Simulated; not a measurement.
# Pb2Bi2Cl2O4, PBE: a self-consistent calculation at fixed positions

Program: an electronic-structure code (development build), plane waves with its own PAW datasets. The cell is strained, with displaced atoms. It was generated, and needn't be a real material.

## Input

Lengths are in Å, energies in eV and positions fractional. Keys for the starting density, mixing and convergence are left out.

```yaml
crystal:
  lattice:
    - [-5.595986, 0.066196, -0.16386]
    - [0.065584, -5.63308, 0.004457]
    - [2.978903, -0.038064, 6.389411]
  atoms:
    - { symbol: Pb, position: [0.439156, 0.754771, 0.838521] }
    - { symbol: Pb, position: [0.624975, 0.200113, 0.208254] }
    - { symbol: Bi, position: [0.072879, 0.766297, 0.203096] }
    - { symbol: Bi, position: [0.90712, 0.193616, 0.856164] }
    - { symbol: Cl, position: [0.74095, 0.756501, 0.463886] }
    - { symbol: Cl, position: [0.286016, 0.32264, 0.537658] }
    - { symbol: O, position: [0.785237, 0.923557, 0.044958] }
    - { symbol: O, position: [0.216165, 0.485847, 0.010665] }
    - { symbol: O, position: [0.269067, 0.994666, 0.980206] }
    - { symbol: O, position: [0.704199, 0.546553, 0.016573] }
kpoints:
  mp_grid: { grid: [4, 3, 3], shift: [0.5, 0.5, 0.5] }
magnetization:
  spin_polarized: false
scf:
  occupations: { method: fermi_dirac }
  lower_state_search: "off"
hamiltonian:
  pseudopotentials: { kind: paw }
  xc: pbe
basis:
  ecutwfc: 420
```

## Result

- Free energy: -53030.3902 eV per cell, -5303.0390 eV per atom (its zero depends on the PAW datasets)
- Energy extrapolated to zero smearing: -53030.3895 eV per cell
- Valence electrons: 96
- k-points at the start of the run: 18
- Spin: not polarised

Electrons near each atom are the smooth valence density's integral over a sphere (radii in Å: Pb 1.40, Bi 1.40, Cl 1.28, O 0.95). The spheres may overlap, only waves up to 11 Å⁻¹ are summed, and the values aren't ionic charges.

| Atom | Electrons |
|---|---|
| Pb 1 | 12.53 |
| Pb 2 | 11.93 |
| Bi 3 | 13.30 |
| Bi 4 | 12.68 |
| Cl 5 | 6.18 |
| Cl 6 | 6.17 |
| O 7 | 6.06 |
| O 8 | 5.54 |
| O 9 | 5.71 |
| O 10 | 5.78 |

Long-wave Fourier components of the smooth valence density, as its integral over the cell times exp(-iG·r), in electrons:

| h k l | d, Å | Re | Im |
|---|---|---|---|
| 0 0 1 | 6.300 | 31.0 | -5.22 |
| 0 1 0 | 5.632 | 6.28 | 5.82 |
| 1 0 -1 | 5.221 | -2.70 | 5.83 |
| 1 0 0 | 5.002 | 0.61 | 4.49 |
| 0 1 1 | 4.200 | 7.70 | 1.60 |
| 0 1 -1 | 4.197 | 1.66 | 3.78 |
| 1 -1 -1 | 3.872 | 15.0 | -0.42 |
| 1 1 -1 | 3.787 | -14.7 | -7.30 |
| 1 -1 0 | 3.779 | -3.76 | 5.67 |
| 1 1 0 | 3.702 | 8.65 | 4.34 |
| 1 0 -2 | 3.455 | 0.23 | -0.87 |
| 1 0 1 | 3.268 | 7.12 | -1.71 |
| 0 0 2 | 3.150 | 5.10 | 3.56 |
| 1 -1 -2 | 2.965 | 35.8 | 6.25 |

This state isn't known to be the ground state.
